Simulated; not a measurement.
# S4Sn4, PBE0: a self-consistent calculation at fixed positions

Program: an electronic-structure code (development build), plane waves with its own PAW datasets. The cell is a known structure type with other elements put in, at an estimated volume. It was generated, and needn't be a real material.

## Input

Lengths are in Å, energies in eV and positions fractional. Keys for the starting density, mixing and convergence are left out.

```yaml
crystal:
  lattice:
    - [11.02404, 0.0, 0.0]
    - [0.0, 4.058631, 0.0]
    - [0.0, 0.0, 4.303933]
  atoms:
    - { symbol: S, position: [0.8555, 0.25, 0.4828] }
    - { symbol: S, position: [0.6445, 0.75, 0.9828] }
    - { symbol: S, position: [0.3555, 0.25, 0.0172] }
    - { symbol: S, position: [0.1445, 0.75, 0.5172] }
    - { symbol: Sn, position: [0.1187, 0.25, 0.0988] }
    - { symbol: Sn, position: [0.3813, 0.75, 0.5988] }
    - { symbol: Sn, position: [0.6187, 0.25, 0.4012] }
    - { symbol: Sn, position: [0.8813, 0.75, 0.9012] }
kpoints:
  mp_grid: { grid: [1, 3, 3], shift: [0, 0, 0] }
magnetization:
  spin_polarized: false
scf:
  occupations: { method: fermi_dirac, width: 0.094 }
hamiltonian:
  pseudopotentials: { kind: paw }
  xc: pbe0
basis:
  ecutwfc: 420
```

## Result

The hybrid ran on the mesh above. Its free energy and density were then corrected to a 2×5×4 mesh, by adding the change that a PBE run showed between the two meshes.

- Free energy: -27724.7132 eV per cell, -3465.5891 eV per atom (its zero depends on the PAW datasets)
- Valence electrons: 80
- k-points at the start of the run: 4
- Spin: not polarised

Electrons near each atom are the smooth valence density's integral over a sphere (radii in Å: S 1.32, Sn 1.40). The spheres may overlap, only waves up to 11 Å⁻¹ are summed, and the values aren't ionic charges.

| Atom | Electrons |
|---|---|
| S 1 | 5.30 |
| S 2 | 5.30 |
| S 3 | 5.30 |
| S 4 | 5.30 |
| Sn 5 | 12.03 |
| Sn 6 | 12.03 |
| Sn 7 | 12.03 |
| Sn 8 | 12.03 |

Long-wave Fourier components of the smooth valence density, as its integral over the cell times exp(-iG·r), in electrons:

| h k l | d, Å | Re | Im |
|---|---|---|---|
| 2 0 0 | 5.512 | -0.83 | 0.00 |
| 1 0 1 | 4.009 | 14.4 | 0.00 |
| 1 0 -1 | 4.009 | 14.4 | 0.00 |
| 2 0 1 | 3.392 | -19.2 | 0.00 |
| 2 0 -1 | 3.392 | 19.2 | 0.00 |
| 2 1 0 | 3.268 | -22.8 | 0.00 |
| 2 -1 0 | 3.268 | 22.8 | 0.00 |
| 0 1 1 | 2.953 | -19.5 | 0.00 |
| 0 1 -1 | 2.953 | 19.5 | 0.00 |
| 1 1 1 | 2.852 | -24.7 | 0.00 |
| 1 1 -1 | 2.852 | -24.7 | 0.00 |
| 1 -1 1 | 2.852 | 24.7 | 0.00 |
| 1 -1 -1 | 2.852 | 24.7 | 0.00 |
| 3 0 1 | 2.795 | -6.67 | 0.00 |

This state isn't known to be the ground state.
